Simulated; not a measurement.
# O8Mo2Cu2, PBE: a self-consistent calculation at fixed positions

Program: an electronic-structure code (development build), plane waves with its own PAW datasets. The cell matches entry 1535336 of the Crystallography Open Database, at 1.015 times its volume per atom.

## Input

Lengths are in Å, energies in eV and positions fractional. Keys for the starting density, mixing and convergence are left out.

```yaml
crystal:
  lattice:
    - [4.76017372, 0.0, 0.0]
    - [-0.21810009, 4.89138351, 0.0]
    - [-0.9234733, 0.06517275, 5.81971085]
  atoms:
    - { symbol: O, position: [0.7872, 0.5738, 0.3783] }
    - { symbol: O, position: [0.2128, 0.4262, 0.6217] }
    - { symbol: Mo, position: [0.03598, 0.25649, 0.32487], spin: 2.0 }
    - { symbol: Mo, position: [0.96402, 0.74351, 0.67513], spin: 2.0 }
    - { symbol: O, position: [0.2202, 0.953, 0.4055] }
    - { symbol: O, position: [0.7798, 0.047, 0.5945] }
    - { symbol: Cu, position: [0.48962, 0.24404, 0.84441], spin: 1.0 }
    - { symbol: Cu, position: [0.51038, 0.75596, 0.15559], spin: 1.0 }
    - { symbol: O, position: [0.2496, 0.4282, 0.1465] }
    - { symbol: O, position: [0.7504, 0.5718, 0.8535] }
    - { symbol: O, position: [0.7348, 0.1009, 0.1212] }
    - { symbol: O, position: [0.2652, 0.8991, 0.8788] }
kpoints:
  mp_grid: { grid: [4, 4, 3], shift: [0.0, 0.5, 0.0] }
magnetization:
  spin_polarized: true
scf:
  occupations: { method: fermi_dirac }
hamiltonian:
  pseudopotentials: { kind: paw }
  xc: pbe
basis:
  ecutwfc: 420
```

## Result

- Free energy: -27699.5331 eV per cell, -2308.2944 eV per atom (its zero depends on the PAW datasets)
- Energy extrapolated to zero smearing: -27699.5157 eV per cell
- Valence electrons: 114
- k-points at the start of the run: 24 (the crystal's symmetry wasn't imposed)
- Spin: collinear
- Total spin moment of the cell: about 0.0 μB

Electrons near each atom are the smooth valence density's integral over a sphere (radii in Å: O 0.95, Mo 1.40, Cu 1.40). The spheres may overlap, only waves up to 11 Å⁻¹ are summed, and the values aren't ionic charges. The spin moments are the program's own, from other spheres that don't overlap.

| Atom | Electrons | Spin moment, μB |
|---|---|---|
| O 1 | 5.73 | -0.05 |
| O 2 | 5.73 | 0.05 |
| Mo 3 | 13.95 | -0.01 |
| Mo 4 | 13.95 | 0.01 |
| O 5 | 5.71 | 0.00 |
| O 6 | 5.71 | 0.00 |
| Cu 7 | 18.82 | 0.53 |
| Cu 8 | 18.82 | -0.53 |
| O 9 | 5.75 | -0.04 |
| O 10 | 5.75 | 0.04 |
| O 11 | 5.73 | -0.01 |
| O 12 | 5.73 | 0.01 |

Long-wave Fourier components of the smooth valence density, as the integral over the cell of the density times exp(-iG·r), in electrons:

| h k l | d, Å | Re | Im |
|---|---|---|---|
| 0 0 1 | 5.820 | 6.54 | 0.00 |
| 0 1 0 | 4.891 | 0.07 | 0.00 |
| 1 0 0 | 4.697 | -9.51 | 0.00 |
| 1 0 -1 | 3.971 | -28.1 | 0.00 |
| 0 1 1 | 3.765 | 6.96 | 0.00 |
| 0 1 -1 | 3.724 | -7.11 | 0.00 |
| 1 -1 0 | 3.462 | 2.97 | 0.00 |
| 1 0 1 | 3.405 | -29.5 | 0.00 |
| 1 1 0 | 3.319 | -8.43 | 0.00 |
| 1 -1 -1 | 3.150 | -41.6 | 0.00 |
| 1 1 -1 | 3.019 | 36.1 | 0.00 |
| 0 0 2 | 2.910 | -17.6 | 0.00 |
| 1 -1 1 | 2.826 | 32.2 | 0.00 |
| 1 1 1 | 2.763 | -30.7 | 0.00 |

This state isn't known to be the ground state.
